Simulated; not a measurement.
# ErSe, r2SCAN: a self-consistent calculation at fixed positions

Program: an electronic-structure code (development build), plane waves with its own PAW datasets. The cell is a known structure type with other elements put in, at an estimated volume. It was generated, and needn't be a real material.

## Input

Lengths are in Å, energies in eV and positions fractional. Keys for the starting density, mixing and convergence are left out.

```yaml
crystal:
  lattice:
    - [0.0, 2.830961, 2.830961]
    - [2.830961, 0.0, 2.830961]
    - [2.830961, 2.830961, 0.0]
  atoms:
    - { symbol: Er, position: [0.0, 0.0, 0.0] }
    - { symbol: Se, position: [0.5, 0.5, 0.5] }
kpoints:
  mp_grid: { grid: [6, 6, 6], shift: [0.0, 0.0, 0.0] }
magnetization:
  spin_polarized: false
scf:
  occupations: { method: fermi_dirac }
  lower_state_search: "off"
hamiltonian:
  pseudopotentials: { kind: paw }
  xc: r2scan
basis:
  ecutwfc: 500
```

## Result

- Free energy: -17579.2408 eV per cell, -8789.6204 eV per atom (its zero depends on the PAW datasets)
- Energy extrapolated to zero smearing: -17579.0494 eV per cell
- Valence electrons: 38
- k-points at the start of the run: 16
- Spin: not polarised

Electrons near each atom are the smooth valence density's integral over a sphere (radii in Å: Er 1.40, Se 1.40). The spheres may overlap, only waves up to 11 Å⁻¹ are summed, and the values aren't ionic charges.

| Atom | Electrons |
|---|---|
| Er 1 | 20.09 |
| Se 2 | 15.27 |

Long-wave Fourier components of the smooth valence density, as its integral over the cell times exp(-iG·r), in electrons:

| h k l | d, Å | Re | Im |
|---|---|---|---|
| 0 0 1 | 3.269 | 3.80 | 0.00 |
| 0 1 0 | 3.269 | 3.80 | 0.00 |
| 1 0 0 | 3.269 | 3.80 | 0.00 |
| 1 1 1 | 3.269 | 3.80 | 0.00 |
| 0 1 1 | 2.831 | 24.6 | 0.00 |
| 1 0 1 | 2.831 | 24.6 | 0.00 |
| 1 1 0 | 2.831 | 24.6 | 0.00 |
| 0 1 -1 | 2.002 | 18.1 | 0.00 |
| 1 0 -1 | 2.002 | 18.1 | 0.00 |
| 1 1 2 | 2.002 | 18.1 | 0.00 |
| 1 -1 0 | 2.002 | 18.1 | 0.00 |
| 1 2 1 | 2.002 | 18.1 | 0.00 |
| 2 1 1 | 2.002 | 18.1 | 0.00 |
| 0 1 2 | 1.707 | 1.88 | 0.00 |

A later search on this cell and these settings reached a state 33 meV per atom lower, so the state above isn't the ground state.
